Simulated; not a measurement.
# Eu4Se7Ge2, a composed functional: a self-consistent calculation at fixed positions

Program: an electronic-structure code (development build), plane waves with its own PAW datasets. The cell is a crystal's, with a point defect. It was generated, and needn't be a real material.

## Input

Lengths are in Å, energies in eV and positions fractional. Keys for the starting density, mixing and convergence are left out.

```yaml
crystal:
  lattice:
    - [7.082491, -0.017573, 0.000256]
    - [-0.017802, 7.198965, 0.00583]
    - [-2.656574, 0.01319, 8.098364]
  atoms:
    - { symbol: Eu, position: [0.719776, 0.247582, 0.023475] }
    - { symbol: Eu, position: [0.277041, 0.728746, 0.947465] }
    - { symbol: Eu, position: [0.734014, 0.171582, 0.525072] }
    - { symbol: Eu, position: [0.238042, 0.754158, 0.395371] }
    - { symbol: Se, position: [0.087859, 0.274051, 0.393159] }
    - { symbol: Se, position: [0.046222, 0.296038, 0.914003] }
    - { symbol: Se, position: [0.9338, 0.824326, 0.132393] }
    - { symbol: Se, position: [0.534185, 0.510201, 0.284867] }
    - { symbol: Se, position: [0.488244, 0.954603, 0.726636] }
    - { symbol: Ge, position: [0.218599, 0.246434, 0.172517] }
    - { symbol: Ge, position: [0.73853, 0.757937, 0.797503] }
    - { symbol: Se, position: [0.498371, 0.960265, 0.254693] }
    - { symbol: Se, position: [0.528194, 0.486139, 0.76028] }
kpoints:
  mp_grid: { grid: [3, 3, 3], shift: [0.0, 0.0, 0.0] }
magnetization:
  spin_polarized: false
scf:
  occupations: { method: methfessel_paxton, width: 0.2221 }
  lower_state_search: "off"
hamiltonian:
  pseudopotentials: { kind: paw }
  xc: { exchange: slater, correlation: pbe }
basis:
  ecutwfc: 420
```

## Result

- Free energy: -79730.6317 eV per cell, -6133.1255 eV per atom (its zero depends on the PAW datasets)
- Energy extrapolated to zero smearing: -79730.2621 eV per cell
- Valence electrons: 208
- k-points at the start of the run: 14
- Spin: not polarised

Electrons near each atom are the smooth valence density's integral over a sphere (radii in Å: Eu 1.40, Se 1.40, Ge 1.40). The spheres may overlap, only waves up to 11 Å⁻¹ are summed, and the values aren't ionic charges.

| Atom | Electrons |
|---|---|
| Eu 1 | 14.67 |
| Eu 2 | 14.62 |
| Eu 3 | 14.66 |
| Eu 4 | 14.74 |
| Se 5 | 14.91 |
| Se 6 | 15.12 |
| Se 7 | 14.93 |
| Se 8 | 14.80 |
| Se 9 | 15.11 |
| Ge 10 | 13.02 |
| Ge 11 | 12.97 |
| Se 12 | 14.95 |
| Se 13 | 14.99 |

Long-wave Fourier components of the smooth valence density, as its integral over the cell times exp(-iG·r), in electrons:

| h k l | d, Å | Re | Im |
|---|---|---|---|
| 0 0 1 | 8.098 | 18.7 | -16.1 |
| 0 1 0 | 7.199 | 5.79 | -6.49 |
| 1 0 0 | 6.730 | -22.2 | -1.28 |
| 1 0 -1 | 6.215 | 36.5 | 16.6 |
| 0 1 1 | 5.385 | -14.8 | -0.42 |
| 0 1 -1 | 5.376 | 3.54 | 10.6 |
| 1 -1 0 | 4.926 | -11.3 | 26.8 |
| 1 1 0 | 4.906 | 11.8 | -14.2 |
| 1 -1 -1 | 4.716 | 16.0 | 0.77 |
| 1 1 -1 | 4.692 | -9.37 | 4.96 |
| 1 0 1 | 4.528 | -10.3 | -12.0 |
| 1 0 -2 | 4.076 | 26.9 | -4.35 |
| 0 0 2 | 4.049 | -21.9 | 24.0 |
| 1 -1 1 | 3.836 | 3.24 | -10.5 |

This state isn't known to be the ground state.
